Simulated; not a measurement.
# CeCuGa3, a composed functional: a self-consistent calculation at fixed positions

Program: an electronic-structure code (development build), plane waves with its own PAW datasets. The cell is disordered. It was generated, and needn't be a real material.

## Input

Lengths are in Å, energies in eV and positions fractional. Keys for the starting density, mixing and convergence are left out.

```yaml
crystal:
  lattice:
    - [4.537401, -0.528774, 0.766043]
    - [-1.009078, 4.986655, 0.536026]
    - [-0.448679, -0.675197, 4.582961]
  atoms:
    - { symbol: Ce, position: [0.661061, 0.890994, 0.065094] }
    - { symbol: Cu, position: [0.022703, 0.48705, 0.974211] }
    - { symbol: Ga, position: [0.269143, 0.236634, 0.276836] }
    - { symbol: Ga, position: [0.750042, 0.519993, 0.5231] }
    - { symbol: Ga, position: [0.203314, 0.895759, 0.650256] }
kpoints:
  mp_grid: { grid: [4, 4, 4], shift: [0.0, 0.5, 0.5] }
magnetization:
  spin_polarized: false
scf:
  occupations: { method: fermi_dirac }
  lower_state_search: standard
hamiltonian:
  pseudopotentials: { kind: paw }
  xc: { exchange: r2scan, correlation: pbesol }
basis:
  ecutwfc: 500
```

## Result

- Free energy: -24622.5207 eV per cell, -4924.5041 eV per atom (its zero depends on the PAW datasets)
- Energy extrapolated to zero smearing: -24622.4238 eV per cell
- Valence electrons: 70
- k-points at the start of the run: 32
- Spin: not polarised

Electrons near each atom are the smooth valence density's integral over a sphere (radii in Å: Ce 1.40, Cu 1.40, Ga 1.40). The spheres may overlap, only waves up to 11 Å⁻¹ are summed, and the values aren't ionic charges.

| Atom | Electrons |
|---|---|
| Ce 1 | 9.35 |
| Cu 2 | 18.54 |
| Ga 3 | 12.08 |
| Ga 4 | 12.01 |
| Ga 5 | 12.15 |

Long-wave Fourier components of the smooth valence density, as its integral over the cell times exp(-iG·r), in electrons:

| h k l | d, Å | Re | Im |
|---|---|---|---|
| 0 1 0 | 4.900 | -12.0 | 0.81 |
| 0 0 1 | 4.637 | 4.61 | -0.67 |
| 1 0 0 | 4.421 | 14.4 | -6.39 |
| 1 -1 0 | 3.883 | -7.12 | -12.0 |
| 0 1 1 | 3.377 | -19.3 | -1.24 |
| 0 1 -1 | 3.359 | 6.46 | -1.08 |
| 1 0 1 | 3.341 | 9.76 | 6.40 |
| 1 -1 1 | 3.083 | -6.63 | 7.92 |
| 1 0 -1 | 3.075 | 12.1 | -7.46 |
| 1 1 0 | 2.896 | -21.1 | -11.6 |
| 1 -1 -1 | 2.881 | -21.4 | 34.2 |
| 1 1 1 | 2.522 | -11.8 | 24.8 |
| 1 -2 0 | 2.463 | 8.09 | 9.37 |
| 0 2 0 | 2.450 | 15.5 | 9.45 |

This state isn't known to be the ground state.
